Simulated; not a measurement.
# In2Cl5B, r2SCAN: a self-consistent calculation at fixed positions

Program: an electronic-structure code (development build), plane waves with its own PAW datasets. The cell is a crystal's, with a point defect. It was generated, and needn't be a real material.

## Input

Lengths are in Å, energies in eV and positions fractional. Keys for the starting density, mixing and convergence are left out.

```yaml
crystal:
  lattice:
    - [3.069358, 5.456053, -0.037783]
    - [3.09078, -5.468445, 0.170023]
    - [1.895649, 0.107071, -5.714304]
  atoms:
    - { symbol: In, position: [0.175065, 0.84265, 0.489925] }
    - { symbol: In, position: [0.828238, 0.165601, 0.505118] }
    - { symbol: Cl, position: [0.582199, 0.936044, 0.267819] }
    - { symbol: Cl, position: [0.063453, 0.418391, 0.731205] }
    - { symbol: Cl, position: [0.414729, 0.072725, 0.742011] }
    - { symbol: B, position: [0.93146, 0.579694, 0.262618] }
    - { symbol: Cl, position: [0.784523, 0.78201, 0.744269] }
    - { symbol: Cl, position: [0.220641, 0.218907, 0.256099] }
kpoints:
  mp_grid: { grid: [4, 4, 3], shift: [0.0, 0.0, 0.0] }
magnetization:
  spin_polarized: false
scf:
  occupations: { method: tetrahedron }
  lower_state_search: "off"
hamiltonian:
  pseudopotentials: { kind: paw }
  xc: r2scan
basis:
  ecutwfc: 500
```

## Result

- Free energy: -16800.6185 eV per cell, -2100.0773 eV per atom (its zero depends on the PAW datasets)
- Valence electrons: 64
- k-points at the start of the run: 26
- Spin: not polarised

Electrons near each atom are the smooth valence density's integral over a sphere (radii in Å: In 1.40, Cl 1.28, B 1.15). The spheres may overlap, only waves up to 11 Å⁻¹ are summed, and the values aren't ionic charges.

| Atom | Electrons |
|---|---|
| In 1 | 11.67 |
| In 2 | 11.67 |
| Cl 3 | 6.36 |
| Cl 4 | 6.30 |
| Cl 5 | 6.31 |
| B 6 | 2.10 |
| Cl 7 | 6.28 |
| Cl 8 | 6.30 |

Long-wave Fourier components of the smooth valence density, as its integral over the cell times exp(-iG·r), in electrons:

| h k l | d, Å | Re | Im |
|---|---|---|---|
| 0 0 1 | 5.750 | -23.8 | 3.09 |
| 1 -1 0 | 5.459 | -10.7 | 2.13 |
| 0 1 0 | 5.216 | 16.5 | -2.36 |
| 1 0 0 | 5.149 | 9.22 | -1.50 |
| 1 0 1 | 4.502 | -12.1 | 3.12 |
| 0 1 1 | 4.437 | -12.0 | -2.72 |
| 1 -1 1 | 4.037 | 11.8 | -1.68 |
| 1 -1 -1 | 3.886 | 7.90 | 0.95 |
| 0 1 -1 | 3.467 | -7.50 | 2.80 |
| 1 0 -1 | 3.399 | -5.30 | -2.22 |
| 1 -2 0 | 3.117 | -14.6 | -3.31 |
| 2 -1 0 | 3.075 | -14.4 | 1.90 |
| 1 1 1 | 3.004 | -15.2 | -2.28 |
| 2 -1 1 | 2.949 | -3.26 | -0.34 |

This state isn't known to be the ground state.
